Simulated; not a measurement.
# Sr16O16, PBE +U: a self-consistent calculation at fixed positions

Program: an electronic-structure code (development build), plane waves with its own PAW datasets. The cell is a crystal's, with a point defect. It was generated, and needn't be a real material.

## Input

Lengths are in Å, energies in eV and positions fractional. Keys for the starting density, mixing and convergence are left out.

```yaml
crystal:
  lattice:
    - [-5.22111574, 5.22111574, 5.22111574]
    - [5.22111574, -5.22111574, 5.22111574]
    - [5.22111574, 5.22111574, -5.22111574]
  atoms:
    - { symbol: Sr, position: [0.99274434, 0.99274434, 0.0] }
    - { symbol: Sr, position: [0.99274434, 0.25, 0.74274434] }
    - { symbol: Sr, position: [0.0, 0.5, 0.5] }
    - { symbol: Sr, position: [0.0, 0.75, 0.25] }
    - { symbol: Sr, position: [0.25, 0.99274434, 0.74274434] }
    - { symbol: Sr, position: [0.25, 0.25, 0.5] }
    - { symbol: Sr, position: [0.25, 0.50725566, 0.25725566] }
    - { symbol: Sr, position: [0.25, 0.75, 0.0] }
    - { symbol: Sr, position: [0.5, 0.0, 0.5] }
    - { symbol: Sr, position: [0.50725566, 0.25, 0.25725566] }
    - { symbol: Sr, position: [0.50725566, 0.50725566, 0.0] }
    - { symbol: Sr, position: [0.5, 0.75, 0.75] }
    - { symbol: Sr, position: [0.75, 0.0, 0.25] }
    - { symbol: Sr, position: [0.75, 0.25, 0.0] }
    - { symbol: Sr, position: [0.75, 0.5, 0.75] }
    - { symbol: Sr, position: [0.75, 0.75, 0.5] }
    - { symbol: O, position: [0.5, 0.5, 0.5] }
    - { symbol: O, position: [0.5, 0.75, 0.25] }
    - { symbol: O, position: [0.5, 0.0, 0.0] }
    - { symbol: O, position: [0.5, 0.25, 0.75] }
    - { symbol: O, position: [0.75, 0.5, 0.25] }
    - { symbol: O, position: [0.75, 0.75, 0.0] }
    - { symbol: O, position: [0.75, 0.0, 0.75] }
    - { symbol: O, position: [0.75, 0.25, 0.5] }
    - { symbol: O, position: [0.0, 0.5, 0.0] }
    - { symbol: O, position: [0.0, 0.75, 0.75] }
    - { symbol: O, position: [0.0, 0.0, 0.5] }
    - { symbol: O, position: [0.0, 0.25, 0.25] }
    - { symbol: O, position: [0.25, 0.5, 0.75] }
    - { symbol: O, position: [0.25, 0.75, 0.5] }
    - { symbol: O, position: [0.25, 0.0, 0.25] }
    - { symbol: O, position: [0.25, 0.25, 0.0], spin: 1.0 }
kpoints:
  mp_grid: { grid: [3, 3, 3], shift: [0.5, 0.5, 0.5] }
magnetization:
  spin_polarized: true
scf:
  occupations: { method: gaussian, width: 0.0256 }
hamiltonian:
  pseudopotentials: { kind: paw }
  xc: pbe
  hubbard:
    projectors: all-electron-ortho-atomic
    sites: [{ species: O, l: p, u_eff: 8.28 }]
basis:
  ecutwfc: 420
total_charge: 1
```

## Result

- Free energy: -65811.8285 eV per cell, -2056.6196 eV per atom (its zero depends on the PAW datasets)
- Energy extrapolated to zero smearing: -65811.8285 eV per cell
- Valence electrons: 255
- k-points at the start of the run: 14 (the crystal's symmetry wasn't imposed)
- Spin: collinear

Electrons near each atom are the smooth valence density's integral over a sphere (radii in Å: Sr 1.40, O 0.95). The spheres may overlap, only waves up to 11 Å⁻¹ are summed, and the values aren't ionic charges. The spin moments are the program's own, from other spheres that don't overlap.

| Atom | Electrons | Spin moment, μB |
|---|---|---|
| Sr 1 | 8.06 | 0.00 |
| Sr 2 | 8.06 | 0.00 |
| Sr 3 | 8.06 | 0.00 |
| Sr 4 | 8.06 | 0.00 |
| Sr 5 | 8.06 | 0.00 |
| Sr 6 | 8.06 | 0.00 |
| Sr 7 | 8.06 | 0.00 |
| Sr 8 | 8.06 | 0.00 |
| Sr 9 | 8.06 | 0.00 |
| Sr 10 | 8.06 | 0.00 |
| Sr 11 | 8.06 | 0.00 |
| Sr 12 | 8.06 | 0.00 |
| Sr 13 | 8.06 | 0.00 |
| Sr 14 | 8.06 | 0.00 |
| Sr 15 | 8.06 | 0.00 |
| Sr 16 | 8.06 | 0.00 |
| O 17 | 5.72 | 0.00 |
| O 18 | 5.72 | 0.00 |
| O 19 | 5.72 | 0.00 |
| O 20 | 5.72 | 0.00 |
| O 21 | 5.72 | 0.00 |
| O 22 | 5.73 | 0.00 |
| O 23 | 5.72 | 0.00 |
| O 24 | 5.73 | 0.00 |
| O 25 | 5.72 | 0.00 |
| O 26 | 5.72 | 0.00 |
| O 27 | 5.72 | 0.00 |
| O 28 | 5.72 | 0.00 |
| O 29 | 5.72 | 0.00 |
| O 30 | 5.73 | 0.00 |
| O 31 | 5.72 | 0.00 |
| O 32 | 5.47 | 0.91 |

Long-wave Fourier components of the smooth valence density, as its integral over the cell times exp(-iG·r), in electrons:

| h k l | d, Å | Re | Im |
|---|---|---|---|
| 1 0 0 | 7.384 | 0.00 | 1.86 |
| 0 0 1 | 7.384 | -1.86 | 0.00 |
| 0 1 0 | 7.384 | 0.00 | 1.86 |
| 0 1 -1 | 7.384 | 0.00 | 1.86 |
| 1 0 -1 | 7.384 | 0.00 | 1.86 |
| 1 -1 0 | 7.384 | -1.82 | 0.00 |
| 1 1 -1 | 5.221 | 0.49 | 0.00 |
| 1 -1 1 | 5.221 | -0.41 | 0.00 |
| 1 -1 -1 | 5.221 | -0.41 | 0.00 |
| 0 1 1 | 4.263 | 0.00 | 1.52 |
| 0 1 -2 | 4.263 | 0.00 | 1.52 |
| 0 2 -1 | 4.263 | 1.47 | 0.00 |
| 1 0 1 | 4.263 | 0.00 | 1.51 |
| 1 1 0 | 4.263 | 1.53 | 0.00 |

This state isn't known to be the ground state.
